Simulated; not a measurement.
# Ba3ScYb3O9, revPBE: a self-consistent calculation at fixed positions

Program: an electronic-structure code (development build), plane waves with its own PAW datasets. The cell is a crystal's, with a point defect. It was generated, and needn't be a real material.

## Input

Lengths are in Å, energies in eV and positions fractional. Keys for the starting density, mixing and convergence are left out.

```yaml
crystal:
  lattice:
    - [5.925147, 0.091158, 0.146302]
    - [-2.883629, 5.118655, -0.057509]
    - [0.148016, -3.418049, 8.246842]
  atoms:
    - { symbol: Ba, position: [0.009821, 0.993514, 0.003881] }
    - { symbol: Ba, position: [0.172056, 0.319669, 0.519463] }
    - { symbol: Ba, position: [0.594664, 0.170506, 0.760188] }
    - { symbol: Sc, position: [0.44425, 0.878884, 0.33166] }
    - { symbol: Yb, position: [0.873602, 0.744632, 0.629371] }
    - { symbol: Yb, position: [0.760003, 0.487531, 0.237829] }
    - { symbol: Yb, position: [0.335315, 0.645819, 0.94524] }
    - { symbol: O, position: [0.19555, 0.251678, 0.787237] }
    - { symbol: O, position: [0.555828, 0.740932, 0.790308] }
    - { symbol: O, position: [0.048969, 0.615485, 0.78527] }
    - { symbol: O, position: [0.111575, 0.731103, 0.450706] }
    - { symbol: O, position: [0.722579, 0.849168, 0.449299] }
    - { symbol: O, position: [0.630751, 0.319354, 0.442858] }
    - { symbol: O, position: [0.073285, 0.481117, 0.120939] }
    - { symbol: O, position: [0.601595, 0.679309, 0.107664] }
    - { symbol: O, position: [0.427501, 0.064808, 0.13414] }
kpoints:
  mp_grid: { grid: [4, 4, 3], shift: [0.5, 0.0, 0.0] }
magnetization:
  spin_polarized: false
scf:
  occupations: { method: methfessel_paxton, width: 0.298 }
  lower_state_search: "off"
hamiltonian:
  pseudopotentials: { kind: paw }
  xc: revpbe
basis:
  ecutwfc: 420
```

## Result

- Free energy: -66556.9485 eV per cell, -4159.8093 eV per atom (its zero depends on the PAW datasets)
- Energy extrapolated to zero smearing: -66556.9792 eV per cell
- Valence electrons: 167
- k-points at the start of the run: 24
- Spin: not polarised

Electrons near each atom are the smooth valence density's integral over a sphere (radii in Å: Ba 1.40, Sc 1.40, Yb 1.40, O 0.95). The spheres may overlap, only waves up to 11 Å⁻¹ are summed, and the values aren't ionic charges.

| Atom | Electrons |
|---|---|
| Ba 1 | 7.54 |
| Ba 2 | 7.43 |
| Ba 3 | 7.43 |
| Sc 4 | 9.70 |
| Yb 5 | 22.35 |
| Yb 6 | 22.25 |
| Yb 7 | 22.90 |
| O 8 | 5.72 |
| O 9 | 5.78 |
| O 10 | 5.71 |
| O 11 | 5.70 |
| O 12 | 5.69 |
| O 13 | 5.69 |
| O 14 | 5.68 |
| O 15 | 5.69 |
| O 16 | 5.67 |

Long-wave Fourier components of the smooth valence density, as its integral over the cell times exp(-iG·r), in electrons:

| h k l | d, Å | Re | Im |
|---|---|---|---|
| 0 0 1 | 8.250 | 3.42 | 1.42 |
| 1 0 0 | 5.139 | -1.70 | 11.2 |
| 0 1 -1 | 5.049 | 1.38 | -7.81 |
| 1 -1 0 | 4.927 | -2.91 | -9.75 |
| 0 1 0 | 4.773 | -27.3 | 40.2 |
| 1 -1 1 | 4.756 | -26.1 | 43.6 |
| 1 0 -1 | 4.720 | -30.3 | -38.2 |
| 0 0 2 | 4.125 | -4.55 | -2.95 |
| 1 0 1 | 4.074 | 0.72 | -12.1 |
| 0 1 -2 | 3.954 | 8.53 | 9.27 |
| 1 -1 -1 | 3.847 | 5.85 | 7.91 |
| 1 -1 2 | 3.613 | -16.4 | 8.64 |
| 0 1 1 | 3.582 | -22.0 | 9.31 |
| 1 0 -2 | 3.508 | -20.0 | -5.13 |

This state isn't known to be the ground state.
